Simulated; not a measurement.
# Os2Br8K4, a composed functional: a self-consistent calculation at fixed positions

Program: an electronic-structure code (development build), plane waves with its own PAW datasets. The cell is a known structure type with other elements put in, at an estimated volume. It was generated, and needn't be a real material.

## Input

Lengths are in Å, energies in eV and positions fractional. Keys for the starting density, mixing and convergence are left out.

```yaml
crystal:
  lattice:
    - [7.35575793, 0.0, 4.32575305]
    - [0.0, 7.35575793, 0.0]
    - [7.35575793, 0.0, -4.32575305]
  atoms:
    - { symbol: Os, position: [0.0, 0.5, 0.5], spin: 2.0 }
    - { symbol: Os, position: [0.5, 0.5, 0.0], spin: 2.0 }
    - { symbol: Br, position: [0.1185, 0.263, 0.6185] }
    - { symbol: Br, position: [0.6185, 0.263, 0.1185] }
    - { symbol: Br, position: [0.1185, 0.737, 0.6185] }
    - { symbol: Br, position: [0.6185, 0.737, 0.1185] }
    - { symbol: Br, position: [0.3815, 0.737, 0.8815] }
    - { symbol: Br, position: [0.8815, 0.737, 0.3815] }
    - { symbol: Br, position: [0.3815, 0.263, 0.8815] }
    - { symbol: Br, position: [0.8815, 0.263, 0.3815] }
    - { symbol: K, position: [0.0, 0.5, 0.0] }
    - { symbol: K, position: [0.5, 0.5, 0.5] }
    - { symbol: K, position: [0.25, 0.0, 0.25] }
    - { symbol: K, position: [0.75, 0.0, 0.75] }
kpoints:
  mp_grid: { grid: [3, 3, 3], shift: [0.0, 0.0, 0.0] }
magnetization:
  spin_polarized: true
scf:
  occupations: { method: fermi_dirac }
hamiltonian:
  pseudopotentials: { kind: paw }
  xc:
    exchange: { pbe: { weight: 1.0, kappa: 0.823, mu: 0.1853 } }
    correlation: { pbe: 1.0 }
basis:
  ecutwfc: 420
```

## Result

- Free energy: -50912.9026 eV per cell, -3636.6359 eV per atom (its zero depends on the PAW datasets)
- Energy extrapolated to zero smearing: -50912.7585 eV per cell
- Valence electrons: 124
- k-points at the start of the run: 8
- Spin: collinear
- Total spin moment of the cell: about 4.0 μB

Electrons near each atom are the smooth valence density's integral over a sphere (radii in Å: Os 1.40, Br 1.40, K 1.40). The spheres may overlap, only waves up to 11 Å⁻¹ are summed, and the values aren't ionic charges. The spin moments are the program's own, from other spheres that don't overlap.

| Atom | Electrons | Spin moment, μB |
|---|---|---|
| Os 1 | 14.66 | 1.33 |
| Os 2 | 14.66 | 1.33 |
| Br 3 | 6.16 | 0.03 |
| Br 4 | 6.16 | 0.03 |
| Br 5 | 6.16 | 0.03 |
| Br 6 | 6.16 | 0.03 |
| Br 7 | 6.16 | 0.03 |
| Br 8 | 6.16 | 0.03 |
| Br 9 | 6.16 | 0.03 |
| Br 10 | 6.16 | 0.03 |
| K 11 | 7.82 | 0.00 |
| K 12 | 7.82 | 0.00 |
| K 13 | 7.82 | 0.00 |
| K 14 | 7.82 | 0.00 |

Long-wave Fourier components of the smooth valence density, as its integral over the cell times exp(-iG·r), in electrons:

| h k l | d, Å | Re | Im |
|---|---|---|---|
| 1 0 1 | 7.356 | -32.9 | 0.00 |
| 0 1 0 | 7.356 | -32.9 | 0.00 |
| 1 1 1 | 5.201 | -1.98 | 0.00 |
| 1 -1 1 | 5.201 | -1.98 | 0.00 |
| 1 0 -1 | 4.326 | -34.6 | 0.00 |
| 0 0 2 | 3.729 | 24.1 | 0.00 |
| 1 1 -1 | 3.729 | 24.1 | 0.00 |
| 1 -1 -1 | 3.729 | 24.1 | 0.00 |
| 2 0 0 | 3.729 | 24.1 | 0.00 |
| 2 0 2 | 3.678 | 14.4 | 0.00 |
| 0 2 0 | 3.678 | 14.4 | 0.00 |
| 0 1 2 | 3.326 | -41.7 | 0.00 |
| 0 1 -2 | 3.326 | -41.7 | 0.00 |
| 2 1 0 | 3.326 | -41.7 | 0.00 |

This state isn't known to be the ground state.
